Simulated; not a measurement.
# Ru2Eu4Ga6, a composed functional: a self-consistent calculation at fixed positions

Program: an electronic-structure code (development build), plane waves with its own PAW datasets. The cell is a known structure type with other elements put in, then strained and with its atoms displaced. It was generated, and needn't be a real material.

## Input

Lengths are in Å, energies in eV and positions fractional. Keys for the starting density, mixing and convergence are left out.

```yaml
crystal:
  lattice:
    - [5.801697, -0.035184, -0.087389]
    - [-2.931319, 5.269174, 0.066828]
    - [-0.133751, 0.040883, 8.537677]
  atoms:
    - { symbol: Ru, position: [0.005126, 0.996726, 0.010272] }
    - { symbol: Ru, position: [0.010951, 0.018928, 0.506582] }
    - { symbol: Eu, position: [0.673981, 0.347996, 0.556182] }
    - { symbol: Eu, position: [0.344886, 0.688263, 0.0489] }
    - { symbol: Eu, position: [0.656546, 0.324645, 0.948651] }
    - { symbol: Eu, position: [0.337414, 0.679185, 0.449562] }
    - { symbol: Ga, position: [0.331087, 0.158291, 0.272452] }
    - { symbol: Ga, position: [0.153971, 0.310005, 0.760763] }
    - { symbol: Ga, position: [0.866899, 0.17725, 0.240846] }
    - { symbol: Ga, position: [0.704972, 0.854628, 0.768575] }
    - { symbol: Ga, position: [0.824523, 0.684553, 0.251215] }
    - { symbol: Ga, position: [0.160218, 0.847427, 0.753984] }
kpoints:
  mp_grid: { grid: [4, 4, 2], shift: [0.5, 0.0, 0.0] }
magnetization:
  spin_polarized: false
scf:
  occupations: { method: gaussian, width: 0.0524 }
  lower_state_search: "off"
hamiltonian:
  pseudopotentials: { kind: paw }
  xc: { exchange: rpbe, correlation: pbe }
basis:
  ecutwfc: 420
```

## Result

- Free energy: -69590.5154 eV per cell, -5799.2096 eV per atom (its zero depends on the PAW datasets)
- Energy extrapolated to zero smearing: -69590.4540 eV per cell
- Valence electrons: 178
- k-points at the start of the run: 16
- Spin: not polarised

Electrons near each atom are the smooth valence density's integral over a sphere (radii in Å: Ru 1.40, Eu 1.40, Ga 1.40). The spheres may overlap, only waves up to 11 Å⁻¹ are summed, and the values aren't ionic charges.

| Atom | Electrons |
|---|---|
| Ru 1 | 15.08 |
| Ru 2 | 15.00 |
| Eu 3 | 14.74 |
| Eu 4 | 14.77 |
| Eu 5 | 14.75 |
| Eu 6 | 14.73 |
| Ga 7 | 12.03 |
| Ga 8 | 12.04 |
| Ga 9 | 12.04 |
| Ga 10 | 12.09 |
| Ga 11 | 12.00 |
| Ga 12 | 12.06 |

Long-wave Fourier components of the smooth valence density, as its integral over the cell times exp(-iG·r), in electrons:

| h k l | d, Å | Re | Im |
|---|---|---|---|
| 0 0 1 | 8.534 | 1.65 | 0.44 |
| 0 1 0 | 5.251 | 17.8 | -1.27 |
| 1 -1 0 | 5.102 | 15.9 | -1.35 |
| 1 0 0 | 5.052 | 14.8 | -0.21 |
| 0 1 1 | 4.490 | 0.47 | 3.32 |
| 0 1 -1 | 4.455 | 4.09 | 1.23 |
| 1 -1 -1 | 4.441 | 1.17 | 1.87 |
| 1 0 -1 | 4.391 | -2.76 | 0.57 |
| 1 -1 1 | 4.320 | -2.33 | 2.40 |
| 1 0 1 | 4.305 | 2.10 | 3.92 |
| 0 0 2 | 4.267 | 1.23 | 3.35 |
| 0 1 2 | 3.326 | -7.16 | 2.13 |
| 1 -1 -2 | 3.325 | -10.4 | -1.43 |
| 0 1 -2 | 3.297 | -7.45 | 1.11 |

This state isn't known to be the ground state.
